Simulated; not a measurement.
# Rh, a composed functional: a self-consistent calculation at fixed positions

Program: an electronic-structure code (development build), plane waves with its own PAW datasets. The cell matches entry 1534917 of the Crystallography Open Database, at 0.834 times its volume per atom.

## Input

Lengths are in Å, energies in eV and positions fractional. Keys for the starting density, mixing and convergence are left out.

```yaml
crystal:
  lattice:
    - [0.0, 1.80263, 1.80263]
    - [1.80263, 0.0, 1.80263]
    - [1.80263, 1.80263, 0.0]
  atoms:
    - { symbol: Rh, position: [0.0, 0.0, 0.0] }
kpoints:
  mp_grid: { grid: [8, 8, 8], shift: [0.0, 0.0, 0.0] }
magnetization:
  spin_polarized: false
scf:
  occupations: { method: fermi_dirac, width: 0.116 }
  lower_state_search: "off"
hamiltonian:
  pseudopotentials: { kind: paw }
  xc: { exchange: { rpbe: 0.18, pbe: 0.82 }, correlation: pbesol }
basis:
  ecutwfc: 420
```

## Result

- Free energy: -6412.1660 eV per cell, -6412.1660 eV per atom (its zero depends on the PAW datasets)
- Energy extrapolated to zero smearing: -6412.1362 eV per cell
- Valence electrons: 17
- k-points at the start of the run: 29
- Spin: not polarised

Electrons near each atom are the smooth valence density's integral over a sphere (radii in Å: Rh 1.40). The spheres may overlap, only waves up to 11 Å⁻¹ are summed, and the values aren't ionic charges.

| Atom | Electrons |
|---|---|
| Rh 1 | 17.02 |

Long-wave Fourier components of the smooth valence density, as its integral over the cell times exp(-iG·r), in electrons:

| h k l | d, Å | Re | Im |
|---|---|---|---|
| 0 0 1 | 2.082 | 7.06 | 0.00 |
| 0 1 0 | 2.082 | 7.06 | 0.00 |
| 1 0 0 | 2.082 | 7.06 | 0.00 |
| 1 1 1 | 2.082 | 7.06 | 0.00 |
| 0 1 1 | 1.803 | 5.59 | 0.00 |
| 1 0 1 | 1.803 | 5.59 | 0.00 |
| 1 1 0 | 1.803 | 5.59 | 0.00 |
| 0 1 -1 | 1.275 | 2.35 | 0.00 |
| 1 0 -1 | 1.275 | 2.35 | 0.00 |
| 1 1 2 | 1.275 | 2.35 | 0.00 |
| 1 2 1 | 1.275 | 2.35 | 0.00 |
| 1 -1 0 | 1.275 | 2.35 | 0.00 |
| 2 1 1 | 1.275 | 2.35 | 0.00 |
| 0 1 2 | 1.087 | 1.23 | 0.00 |

This state isn't known to be the ground state.
